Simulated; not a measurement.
# S8As4Tl2Ta2, a composed functional: a self-consistent calculation at fixed positions

Program: an electronic-structure code (development build), plane waves with its own PAW datasets. The cell is a known structure type with other elements put in, at an estimated volume. It was generated, and needn't be a real material.

## Input

Lengths are in Å, energies in eV and positions fractional. Keys for the starting density, mixing and convergence are left out.

```yaml
crystal:
  lattice:
    - [5.688375, 0.0, 0.0]
    - [2.844188, -9.316864, 0.0]
    - [0.0, 0.0, -7.608189]
  atoms:
    - { symbol: S, position: [0.862, 0.78, 0.0018] }
    - { symbol: S, position: [0.862, 0.78, 0.4982] }
    - { symbol: S, position: [0.642, 0.22, 0.9982] }
    - { symbol: S, position: [0.642, 0.22, 0.5018] }
    - { symbol: S, position: [0.458, 0.588, 0.75] }
    - { symbol: S, position: [0.046, 0.412, 0.25] }
    - { symbol: S, position: [0.269, 0.992, 0.75] }
    - { symbol: S, position: [0.261, 0.008, 0.25] }
    - { symbol: As, position: [0.1096, 0.7828, 0.75] }
    - { symbol: As, position: [0.8924, 0.2172, 0.25] }
    - { symbol: As, position: [0.534, 0.0, 0.0] }
    - { symbol: As, position: [0.534, 0.0, 0.5] }
    - { symbol: Tl, position: [0.0762, 0.3636, 0.75] }
    - { symbol: Tl, position: [0.4398, 0.6364, 0.25] }
    - { symbol: Ta, position: [0.6124, 0.7732, 0.75] }
    - { symbol: Ta, position: [0.3856, 0.2268, 0.25] }
kpoints:
  mp_grid: { grid: [4, 2, 3], shift: [0.5, 0.0, 0.5] }
magnetization:
  spin_polarized: false
scf:
  occupations: { method: fermi_dirac, width: 0.0106 }
  lower_state_search: "off"
hamiltonian:
  pseudopotentials: { kind: paw }
  xc: { exchange: r2scan, correlation: pbe }
total_charge: -1
basis:
  ecutwfc: 500
```

## Result

- Free energy: -69487.7926 eV per cell, -4342.9870 eV per atom (its zero depends on the PAW datasets)
- Energy extrapolated to zero smearing: -69487.7898 eV per cell
- Valence electrons: 161
- k-points at the start of the run: 8
- Spin: not polarised

Electrons near each atom are the smooth valence density's integral over a sphere (radii in Å: S 1.32, As 1.40, Tl 1.40, Ta 1.40). The spheres may overlap, only waves up to 11 Å⁻¹ are summed, and the values aren't ionic charges.

| Atom | Electrons |
|---|---|
| S 1 | 5.49 |
| S 2 | 5.49 |
| S 3 | 5.49 |
| S 4 | 5.49 |
| S 5 | 5.56 |
| S 6 | 5.56 |
| S 7 | 5.52 |
| S 8 | 5.52 |
| As 9 | 14.25 |
| As 10 | 14.25 |
| As 11 | 14.20 |
| As 12 | 14.20 |
| Tl 13 | 11.11 |
| Tl 14 | 11.11 |
| Ta 15 | 11.55 |
| Ta 16 | 11.55 |

Long-wave Fourier components of the smooth valence density, as its integral over the cell times exp(-iG·r), in electrons:

| h k l | d, Å | Re | Im |
|---|---|---|---|
| 0 1 0 | 9.317 | 27.9 | 0.00 |
| 0 1 1 | 5.893 | -36.0 | 0.00 |
| 0 1 -1 | 5.893 | 36.0 | 0.00 |
| 1 0 0 | 5.441 | -21.9 | -0.73 |
| 1 1 0 | 5.441 | -21.9 | -0.73 |
| 0 2 0 | 4.658 | -22.2 | 0.00 |
| 1 0 1 | 4.426 | 4.02 | 8.49 |
| 1 0 -1 | 4.426 | -4.02 | -8.49 |
| 1 1 1 | 4.426 | -4.02 | -8.49 |
| 1 1 -1 | 4.426 | 4.02 | 8.49 |
| 1 2 0 | 4.195 | -24.5 | 12.7 |
| 1 -1 0 | 4.195 | -24.5 | 12.7 |
| 0 2 1 | 3.973 | -25.3 | 0.00 |
| 0 2 -1 | 3.973 | 25.3 | 0.00 |

This state isn't known to be the ground state.
